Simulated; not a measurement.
# Y2O2Cl2, PBE: a self-consistent calculation at fixed positions

Program: an electronic-structure code (development build), plane waves with its own PAW datasets. The cell is disordered. It was generated, and needn't be a real material.

## Input

Lengths are in Å, energies in eV and positions fractional. Keys for the starting density, mixing and convergence are left out.

```yaml
crystal:
  lattice:
    - [4.581985, 0.015707, -0.003659]
    - [-0.486312, 4.790579, -0.357628]
    - [-0.188547, 0.089056, 4.813236]
  atoms:
    - { symbol: "Y", position: [0.580082, 0.808605, 0.520197] }
    - { symbol: "Y", position: [0.992395, 0.329791, 0.254016] }
    - { symbol: O, position: [0.988779, 0.603073, 0.806602] }
    - { symbol: O, position: [0.321317, 0.264398, 0.686352] }
    - { symbol: Cl, position: [0.501385, 0.526546, 0.000413] }
    - { symbol: Cl, position: [0.452009, 0.062201, 0.02827] }
kpoints:
  mp_grid: { grid: [4, 4, 4], shift: [0.5, 0.0, 0.0] }
magnetization:
  spin_polarized: false
scf:
  occupations: { method: methfessel_paxton, width: 0.0828 }
  lower_state_search: "off"
hamiltonian:
  pseudopotentials: { kind: paw }
  xc: pbe
basis:
  ecutwfc: 420
```

## Result

- Free energy: -10989.7835 eV per cell, -1831.6306 eV per atom (its zero depends on the PAW datasets)
- Energy extrapolated to zero smearing: -10989.7834 eV per cell
- Valence electrons: 48
- k-points at the start of the run: 32
- Spin: not polarised

Electrons near each atom are the smooth valence density's integral over a sphere (radii in Å: Y 1.40, O 0.95, Cl 1.28). The spheres may overlap, only waves up to 11 Å⁻¹ are summed, and the values aren't ionic charges.

| Atom | Electrons |
|---|---|
| Y 1 | 8.80 |
| Y 2 | 8.78 |
| O 3 | 5.45 |
| O 4 | 5.55 |
| Cl 5 | 6.49 |
| Cl 6 | 6.48 |

Long-wave Fourier components of the smooth valence density, as the integral over the cell of the density times exp(-iG·r), in electrons:

| h k l | d, Å | Re | Im |
|---|---|---|---|
| 0 0 1 | 4.806 | 2.46 | 2.39 |
| 0 1 0 | 4.798 | -6.14 | -2.70 |
| 1 0 0 | 4.556 | -6.10 | -1.99 |
| 0 1 -1 | 3.495 | 1.07 | -1.75 |
| 1 -1 0 | 3.481 | -0.59 | 4.18 |
| 1 0 -1 | 3.384 | -3.71 | 1.01 |
| 0 1 1 | 3.305 | -7.85 | -4.61 |
| 1 0 1 | 3.234 | 3.10 | -4.77 |
| 1 1 0 | 3.151 | -14.7 | -4.01 |
| 1 -1 1 | 2.828 | 4.60 | -3.05 |
| 1 -1 -1 | 2.811 | -9.91 | -10.3 |
| 1 1 -1 | 2.721 | 11.7 | 7.23 |
| 1 1 1 | 2.557 | -3.70 | -1.72 |
| 0 0 2 | 2.403 | -1.14 | -2.20 |

This state isn't known to be the ground state.
